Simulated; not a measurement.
# La2P4Ag4Te8Ga4, a composed functional: a self-consistent calculation at fixed positions

Program: an electronic-structure code (development build), plane waves with its own PAW datasets. The cell is a stack of two films. It was generated, and needn't be a real material.

## Input

Lengths are in Å, energies in eV and positions fractional. Keys for the starting density, mixing and convergence are left out.

```yaml
crystal:
  lattice:
    - [6.422014, -0.024555, 0.00718]
    - [-0.026354, 6.871412, 0.007623]
    - [0.017278, 0.017091, 15.343989]
  atoms:
    - { symbol: La, position: [0.791258, 0.187308, 0.11816] }
    - { symbol: La, position: [0.291051, 0.687279, 0.118959] }
    - { symbol: P, position: [0.138408, 0.380498, 0.181987] }
    - { symbol: P, position: [0.458465, 0.000955, 0.052152] }
    - { symbol: P, position: [0.956741, 0.876714, 0.180049] }
    - { symbol: P, position: [0.646947, 0.510893, 0.055568] }
    - { symbol: Ag, position: [0.921156, 0.302822, 0.567682] }
    - { symbol: Ag, position: [0.41936, 0.812594, 0.930708] }
    - { symbol: Ag, position: [0.417546, 0.303352, 0.39012] }
    - { symbol: Ag, position: [0.916295, 0.807164, 0.749269] }
    - { symbol: Te, position: [0.161843, 0.572682, 0.482224] }
    - { symbol: Te, position: [0.667643, 0.060613, 0.840721] }
    - { symbol: Te, position: [0.159047, 0.051903, 0.292422] }
    - { symbol: Te, position: [0.650211, 0.560654, 0.659544] }
    - { symbol: Te, position: [0.672126, 0.044627, 0.477806] }
    - { symbol: Te, position: [0.16521, 0.550768, 0.84215] }
    - { symbol: Te, position: [0.679368, 0.558105, 0.295704] }
    - { symbol: Te, position: [0.186638, 0.056722, 0.655807] }
    - { symbol: Ga, position: [0.423275, 0.798167, 0.566187] }
    - { symbol: Ga, position: [0.920051, 0.300457, 0.930531] }
    - { symbol: Ga, position: [0.908713, 0.799605, 0.385551] }
    - { symbol: Ga, position: [0.415583, 0.311039, 0.750383] }
kpoints:
  mp_grid: { grid: [3, 3, 2], shift: [0.0, 0.5, 0.0] }
magnetization:
  spin_polarized: false
scf:
  occupations: { method: gaussian, width: 0.0133 }
  lower_state_search: "off"
hamiltonian:
  pseudopotentials: { kind: paw }
  xc: { exchange: { b88: 0.26, rpbe: 0.74 }, correlation: pbe }
basis:
  ecutwfc: 420
```

## Result

- Free energy: -117063.0930 eV per cell, -5321.0497 eV per atom (its zero depends on the PAW datasets)
- Energy extrapolated to zero smearing: -117063.0920 eV per cell
- Valence electrons: 298
- k-points at the start of the run: 10
- Spin: not polarised

Electrons near each atom are the smooth valence density's integral over a sphere (radii in Å: La 1.40, P 1.39, Ag 1.40, Te 1.40, Ga 1.40). The spheres may overlap, only waves up to 11 Å⁻¹ are summed, and the values aren't ionic charges.

| Atom | Electrons |
|---|---|
| La 1 | 8.47 |
| La 2 | 8.47 |
| P 3 | 4.39 |
| P 4 | 4.58 |
| P 5 | 4.60 |
| P 6 | 4.29 |
| Ag 7 | 18.07 |
| Ag 8 | 18.19 |
| Ag 9 | 18.02 |
| Ag 10 | 18.07 |
| Te 11 | 14.16 |
| Te 12 | 14.16 |
| Te 13 | 14.11 |
| Te 14 | 14.19 |
| Te 15 | 14.17 |
| Te 16 | 14.16 |
| Te 17 | 14.07 |
| Te 18 | 14.16 |
| Ga 19 | 11.98 |
| Ga 20 | 11.80 |
| Ga 21 | 11.96 |
| Ga 22 | 11.90 |

Long-wave Fourier components of the smooth valence density, as its integral over the cell times exp(-iG·r), in electrons:

| h k l | d, Å | Re | Im |
|---|---|---|---|
| 0 0 1 | 15.344 | -35.3 | 29.4 |
| 0 0 2 | 7.672 | -3.25 | 21.8 |
| 0 1 0 | 6.871 | 1.15 | 2.51 |
| 1 0 0 | 6.422 | -0.52 | 0.71 |
| 0 1 1 | 6.276 | -1.74 | 12.6 |
| 0 1 -1 | 6.266 | 11.8 | 7.44 |
| 1 0 1 | 5.929 | -10.1 | -1.39 |
| 1 0 -1 | 5.919 | -4.45 | -2.23 |
| 0 1 2 | 5.124 | -2.67 | -3.16 |
| 0 0 3 | 5.115 | -4.21 | 1.84 |
| 0 1 -2 | 5.113 | 1.32 | -6.40 |
| 1 0 2 | 4.930 | -10.4 | -10.7 |
| 1 0 -2 | 4.919 | -15.9 | 8.72 |
| 1 -1 0 | 4.710 | -8.01 | 7.96 |

This state isn't known to be the ground state.
